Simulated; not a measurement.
# I2O4Ca2In2, r2SCAN: a self-consistent calculation at fixed positions

Program: an electronic-structure code (development build), plane waves with its own PAW datasets. The cell is a known structure type with other elements put in, at an estimated volume. It was generated, and needn't be a real material.

## Input

Lengths are in Å, energies in eV and positions fractional. Keys for the starting density, mixing and convergence are left out.

```yaml
crystal:
  lattice:
    - [5.76169, 0.0, 0.0]
    - [2.880845, -6.639733, 0.0]
    - [0.0, 0.0, -5.628251]
  atoms:
    - { symbol: I, position: [0.7445, 0.511, 0.75] }
    - { symbol: I, position: [0.2555, 0.489, 0.25] }
    - { symbol: O, position: [0.247, 0.0, 0.0] }
    - { symbol: O, position: [0.753, 0.0, 0.5] }
    - { symbol: O, position: [0.753, 0.0, 0.0] }
    - { symbol: O, position: [0.247, 0.0, 0.5] }
    - { symbol: Ca, position: [0.405, 0.19, 0.75] }
    - { symbol: Ca, position: [0.595, 0.81, 0.25] }
    - { symbol: In, position: [0.0739, 0.8522, 0.75] }
    - { symbol: In, position: [0.9261, 0.1478, 0.25] }
kpoints:
  mp_grid: { grid: [4, 3, 3], shift: [0.5, 0.0, 0.0] }
magnetization:
  spin_polarized: false
scf:
  occupations: { method: fermi_dirac, width: 0.0236 }
  lower_state_search: "off"
hamiltonian:
  pseudopotentials: { kind: paw }
  xc: r2scan
basis:
  ecutwfc: 500
```

## Result

- Free energy: -32205.2046 eV per cell, -3220.5205 eV per atom (its zero depends on the PAW datasets)
- Energy extrapolated to zero smearing: -32205.2046 eV per cell
- Valence electrons: 104
- k-points at the start of the run: 12
- Spin: not polarised

Electrons near each atom are the smooth valence density's integral over a sphere (radii in Å: I 1.40, O 0.95, Ca 1.40, In 1.40). The spheres may overlap, only waves up to 11 Å⁻¹ are summed, and the values aren't ionic charges.

| Atom | Electrons |
|---|---|
| I 1 | 15.12 |
| I 2 | 15.12 |
| O 3 | 5.63 |
| O 4 | 5.63 |
| O 5 | 5.63 |
| O 6 | 5.63 |
| Ca 7 | 8.44 |
| Ca 8 | 8.44 |
| In 9 | 11.27 |
| In 10 | 11.27 |

Long-wave Fourier components of the smooth valence density, as its integral over the cell times exp(-iG·r), in electrons:

| h k l | d, Å | Re | Im |
|---|---|---|---|
| 0 1 0 | 6.640 | 13.1 | 0.00 |
| 1 0 0 | 5.286 | 5.04 | 0.00 |
| 1 1 0 | 5.286 | 5.04 | 0.00 |
| 0 1 1 | 4.293 | -3.66 | 0.00 |
| 0 1 -1 | 4.293 | 3.66 | 0.00 |
| 1 0 1 | 3.853 | -8.96 | 0.00 |
| 1 0 -1 | 3.853 | 8.96 | 0.00 |
| 1 1 1 | 3.853 | 8.96 | 0.00 |
| 1 1 -1 | 3.853 | -8.96 | 0.00 |
| 1 2 0 | 3.510 | 8.46 | 0.00 |
| 1 -1 0 | 3.510 | 8.46 | 0.00 |
| 0 2 0 | 3.320 | 27.9 | 0.00 |
| 1 2 1 | 2.978 | -45.6 | 0.00 |
| 1 2 -1 | 2.978 | 45.6 | 0.00 |

This state isn't known to be the ground state.
